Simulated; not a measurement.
# TbBPt3, a composed functional: a self-consistent calculation at fixed positions

Program: an electronic-structure code (development build), plane waves with its own PAW datasets. The cell is a known structure type with other elements put in, then strained and with its atoms displaced. It was generated, and needn't be a real material.

## Input

Lengths are in Å, energies in eV and positions fractional. Keys for the starting density, mixing and convergence are left out.

```yaml
crystal:
  lattice:
    - [4.297491, 0.058319, -0.050564]
    - [0.058319, 4.217345, 0.013328]
    - [-0.050564, 0.013328, 4.289385]
  atoms:
    - { symbol: Tb, position: [0.001056, 0.027492, 0.976939] }
    - { symbol: B, position: [0.494414, 0.507136, 0.511998] }
    - { symbol: Pt, position: [0.994094, 0.504341, 0.483073] }
    - { symbol: Pt, position: [0.489666, 0.043922, 0.489716] }
    - { symbol: Pt, position: [0.465403, 0.495756, 0.950188] }
kpoints:
  mp_grid: { grid: [4, 4, 4], shift: [0.5, 0.0, 0.0] }
magnetization:
  spin_polarized: false
scf:
  occupations: { method: fermi_dirac }
  lower_state_search: "off"
hamiltonian:
  pseudopotentials: { kind: paw }
  xc: { exchange: rpw86, correlation: none }
basis:
  ecutwfc: 420
```

## Result

- Free energy: -47468.1071 eV per cell, -9493.6214 eV per atom (its zero depends on the PAW datasets)
- Energy extrapolated to zero smearing: -47467.9832 eV per cell
- Valence electrons: 76
- k-points at the start of the run: 32
- Spin: not polarised

Electrons near each atom are the smooth valence density's integral over a sphere (radii in Å: Tb 1.40, B 1.15, Pt 1.40). The spheres may overlap, only waves up to 11 Å⁻¹ are summed, and the values aren't ionic charges.

| Atom | Electrons |
|---|---|
| Tb 1 | 17.00 |
| B 2 | 3.76 |
| Pt 3 | 17.21 |
| Pt 4 | 17.29 |
| Pt 5 | 17.33 |

Long-wave Fourier components of the smooth valence density, as its integral over the cell times exp(-iG·r), in electrons:

| h k l | d, Å | Re | Im |
|---|---|---|---|
| 1 0 0 | 4.295 | -1.10 | -3.56 |
| 0 0 1 | 4.288 | -2.17 | 4.17 |
| 0 1 0 | 4.216 | -2.15 | -6.14 |
| 1 0 -1 | 3.071 | 2.06 | 0.22 |
| 1 1 0 | 3.051 | 1.87 | 2.76 |
| 0 1 1 | 3.017 | 2.95 | -1.01 |
| 1 0 1 | 2.999 | 3.52 | -4.18 |
| 0 1 -1 | 2.996 | 2.50 | 1.71 |
| 1 -1 0 | 2.968 | 2.38 | -0.27 |
| 1 1 -1 | 2.500 | 34.7 | -7.20 |
| 1 1 1 | 2.472 | 33.6 | 4.15 |
| 1 -1 -1 | 2.465 | 34.6 | 0.99 |
| 1 -1 1 | 2.417 | 31.9 | 11.9 |
| 2 0 0 | 2.148 | 29.9 | 4.40 |

A later search on this cell and these settings reached a lower state, so the state above isn't the ground state.
